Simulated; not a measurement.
# O4Cl2Tl2Bi2, a composed functional: a self-consistent calculation at fixed positions

Program: an electronic-structure code (development build), plane waves with its own PAW datasets. The cell is a known structure type with other elements put in, at an estimated volume. It was generated, and needn't be a real material.

## Input

Lengths are in Å, energies in eV and positions fractional. Keys for the starting density, mixing and convergence are left out.

```yaml
crystal:
  lattice:
    - [7.785279, 0.0, 0.0]
    - [0.0, 4.247439, 0.0]
    - [-1.242579, 0.0, 6.091659]
  atoms:
    - { symbol: O, position: [0.864, 0.25, 0.513] }
    - { symbol: O, position: [0.136, 0.75, 0.487] }
    - { symbol: O, position: [0.4, 0.25, 0.555] }
    - { symbol: O, position: [0.6, 0.75, 0.445] }
    - { symbol: Cl, position: [0.8182, 0.75, 0.036] }
    - { symbol: Cl, position: [0.1818, 0.25, 0.964] }
    - { symbol: Tl, position: [0.9092, 0.75, 0.6637] }
    - { symbol: Tl, position: [0.0908, 0.25, 0.3363] }
    - { symbol: Bi, position: [0.5954, 0.25, 0.3101] }
    - { symbol: Bi, position: [0.4046, 0.75, 0.6899] }
kpoints:
  mp_grid: { grid: [1, 3, 2], shift: [0, 0, 0] }
magnetization:
  spin_polarized: false
scf:
  occupations: { method: fermi_dirac }
hamiltonian:
  pseudopotentials: { kind: paw }
  xc:
    exchange: pbe
    correlation: pbe
    exx: { coeff: 0.234, omega: 0.17 }
basis:
  ecutwfc: 420
```

## Result

The hybrid ran on the mesh above. Its free energy and density were then corrected to a 3×4×3 mesh, by adding the change that a PBE run showed between the two meshes.

- Free energy: -52121.2971 eV per cell, -5212.1297 eV per atom (its zero depends on the PAW datasets)
- Valence electrons: 94
- k-points at the start of the run: 4
- Spin: not polarised

Electrons near each atom are the smooth valence density's integral over a sphere (radii in Å: O 0.95, Cl 1.28, Tl 1.40, Bi 1.40). The spheres may overlap, only waves up to 11 Å⁻¹ are summed, and the values aren't ionic charges.

| Atom | Electrons |
|---|---|
| O 1 | 5.64 |
| O 2 | 5.64 |
| O 3 | 5.65 |
| O 4 | 5.65 |
| Cl 5 | 6.23 |
| Cl 6 | 6.23 |
| Tl 7 | 11.26 |
| Tl 8 | 11.26 |
| Bi 9 | 12.63 |
| Bi 10 | 12.63 |

Long-wave Fourier components of the smooth valence density, as its integral over the cell times exp(-iG·r), in electrons:

| h k l | d, Å | Re | Im |
|---|---|---|---|
| 1 0 0 | 7.628 | 1.24 | 0.00 |
| 0 0 1 | 6.092 | -30.5 | 0.00 |
| 1 0 -1 | 5.305 | -2.56 | 0.00 |
| 1 0 1 | 4.355 | 9.57 | 0.00 |
| 2 0 0 | 3.814 | 9.80 | 0.00 |
| 1 1 0 | 3.711 | -4.97 | 0.00 |
| 1 -1 0 | 3.711 | 4.97 | 0.00 |
| 2 0 -1 | 3.570 | 18.0 | 0.00 |
| 0 1 1 | 3.484 | -24.3 | 0.00 |
| 0 1 -1 | 3.484 | 24.3 | 0.00 |
| 1 1 -1 | 3.316 | -9.21 | 0.00 |
| 1 -1 -1 | 3.316 | 9.21 | 0.00 |
| 1 0 -2 | 3.046 | 5.80 | 0.00 |
| 0 0 2 | 3.046 | 4.23 | 0.00 |

This state isn't known to be the ground state.
